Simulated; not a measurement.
# LaCsNb2O7, LDA with spin-orbit coupling: a self-consistent calculation at fixed positions

Program: an electronic-structure code (development build), plane waves with its own PAW datasets. The cell matches entry 2004917 of the Crystallography Open Database, at 1.040 times its volume per atom.

## Input

Lengths are in Å, energies in eV and positions fractional. Keys for the starting density, mixing and convergence are left out.

```yaml
crystal:
  lattice:
    - [3.959522, 0.0, 0.0]
    - [0.0, 3.959522, 0.0]
    - [0.0, 0.0, 11.307131]
  atoms:
    - { symbol: La, position: [0.0, 0.0, 0.0] }
    - { symbol: Cs, position: [0.0, 0.0, 0.5] }
    - { symbol: Nb, position: [0.5, 0.5, 0.20139] }
    - { symbol: Nb, position: [0.5, 0.5, 0.79861] }
    - { symbol: O, position: [0.0, 0.5, 0.1634] }
    - { symbol: O, position: [0.5, 0.0, 0.1634] }
    - { symbol: O, position: [0.0, 0.5, 0.8366] }
    - { symbol: O, position: [0.5, 0.0, 0.8366] }
    - { symbol: O, position: [0.5, 0.5, 0.3569] }
    - { symbol: O, position: [0.5, 0.5, 0.6431] }
    - { symbol: O, position: [0.5, 0.5, 0.0] }
kpoints:
  mp_grid: { grid: [5, 5, 2], shift: [0.0, 0.0, 0.5] }
magnetization:
  noncollinear: true
  spin_orbit: true
scf:
  occupations: { method: fermi_dirac }
hamiltonian:
  pseudopotentials: { kind: paw_fr }
  xc: lda
basis:
  ecutwfc: 420
```

## Result

- Free energy: -24378.2163 eV per cell, -2216.2015 eV per atom (its zero depends on the PAW datasets)
- Energy extrapolated to zero smearing: -24378.2161 eV per cell
- Valence electrons: 88
- k-points at the start of the run: 6
- Spin: spinor wavefunctions, with every site's spin moment under 0.01 μB

Electrons near each atom are the smooth valence density's integral over a sphere (radii in Å: La 1.40, Cs 1.40, Nb 1.40, O 0.95). The spheres may overlap, only waves up to 11 Å⁻¹ are summed, and the values aren't ionic charges.

| Atom | Electrons |
|---|---|
| La 1 | 8.07 |
| Cs 2 | 6.66 |
| Nb 3 | 12.19 |
| Nb 4 | 12.19 |
| O 5 | 5.72 |
| O 6 | 5.72 |
| O 7 | 5.72 |
| O 8 | 5.72 |
| O 9 | 5.70 |
| O 10 | 5.70 |
| O 11 | 5.64 |

Long-wave Fourier components of the smooth valence density, as its integral over the cell times exp(-iG·r), in electrons:

| h k l | d, Å | Re | Im |
|---|---|---|---|
| 0 0 1 | 11.307 | 20.0 | 0.00 |
| 0 0 2 | 5.654 | -9.92 | 0.00 |
| 0 1 0 | 3.959 | -22.0 | 0.00 |
| 1 0 0 | 3.959 | -22.0 | 0.00 |
| 0 0 3 | 3.769 | -17.6 | 0.00 |
| 0 1 1 | 3.737 | -2.48 | 0.00 |
| 0 1 -1 | 3.737 | -2.48 | 0.00 |
| 1 0 1 | 3.737 | -2.48 | 0.00 |
| 1 0 -1 | 3.737 | -2.48 | 0.00 |
| 0 1 2 | 3.243 | 17.1 | 0.00 |
| 0 1 -2 | 3.243 | 17.1 | 0.00 |
| 1 0 2 | 3.243 | 17.1 | 0.00 |
| 1 0 -2 | 3.243 | 17.1 | 0.00 |
| 0 0 4 | 2.827 | -2.72 | 0.00 |

This state isn't known to be the ground state.
